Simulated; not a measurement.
# Sn2Zr6, r2SCAN: a self-consistent calculation at fixed positions

Program: an electronic-structure code (development build), plane waves with its own PAW datasets. The cell is a known structure type with other elements put in, at an estimated volume, with no exact symmetry. It was generated, and needn't be a real material.

## Input

Lengths are in Å, energies in eV and positions fractional. Keys for the starting density, mixing and convergence are left out.

```yaml
crystal:
  lattice:
    - [5.62446245, 0.00146971, 0.0027562]
    - [0.00146971, 5.62095537, -0.0006057]
    - [0.0027562, -0.0006057, 5.6269233]
  atoms:
    - { symbol: Sn, position: [0.976629, 0.963722, 0.026305] }
    - { symbol: Sn, position: [0.51043, 0.477342, 0.529286] }
    - { symbol: Zr, position: [0.269315, 0.022774, 0.503394] }
    - { symbol: Zr, position: [0.48801, 0.765273, 0.004613] }
    - { symbol: Zr, position: [0.74396, 0.02107, 0.433295] }
    - { symbol: Zr, position: [0.51211, 0.261801, 0.992744] }
    - { symbol: Zr, position: [0.008491, 0.487431, 0.739324] }
    - { symbol: Zr, position: [0.983326, 0.529375, 0.236925] }
kpoints:
  mp_grid: { grid: [3, 3, 3], shift: [0.5, 0.5, 0.5] }
magnetization:
  spin_polarized: false
scf:
  occupations: { method: fermi_dirac }
  lower_state_search: "off"
hamiltonian:
  pseudopotentials: { kind: paw }
  xc: r2scan
basis:
  ecutwfc: 500
```

## Result

- Free energy: -37249.0403 eV per cell, -4656.1300 eV per atom (its zero depends on the PAW datasets)
- Energy extrapolated to zero smearing: -37248.8737 eV per cell
- Valence electrons: 100
- k-points at the start of the run: 14
- Spin: not polarised

Electrons near each atom are the smooth valence density's integral over a sphere (radii in Å: Sn 1.40, Zr 1.40). The spheres may overlap, only waves up to 11 Å⁻¹ are summed, and the values aren't ionic charges.

| Atom | Electrons |
|---|---|
| Sn 1 | 12.56 |
| Sn 2 | 12.51 |
| Zr 3 | 10.10 |
| Zr 4 | 10.12 |
| Zr 5 | 10.24 |
| Zr 6 | 10.14 |
| Zr 7 | 10.08 |
| Zr 8 | 10.16 |

Long-wave Fourier components of the smooth valence density, as its integral over the cell times exp(-iG·r), in electrons:

| h k l | d, Å | Re | Im |
|---|---|---|---|
| 0 0 1 | 5.627 | 1.02 | -3.36 |
| 1 0 0 | 5.625 | -1.64 | 3.10 |
| 0 1 0 | 5.621 | 0.05 | -0.67 |
| 1 0 1 | 3.980 | 10.1 | -1.98 |
| 0 1 -1 | 3.977 | 1.77 | 12.5 |
| 1 1 0 | 3.977 | 3.44 | 5.11 |
| 0 1 1 | 3.976 | 7.56 | -0.74 |
| 1 0 -1 | 3.976 | 0.69 | 5.03 |
| 1 -1 0 | 3.975 | 2.09 | -4.35 |
| 1 1 1 | 3.248 | 4.68 | 2.86 |
| 1 -1 1 | 3.248 | 0.58 | 1.84 |
| 1 1 -1 | 3.247 | -2.06 | 2.84 |
| 1 -1 -1 | 3.245 | -0.92 | 0.97 |
| 0 0 2 | 2.813 | 23.9 | -2.84 |

This state isn't known to be the ground state.
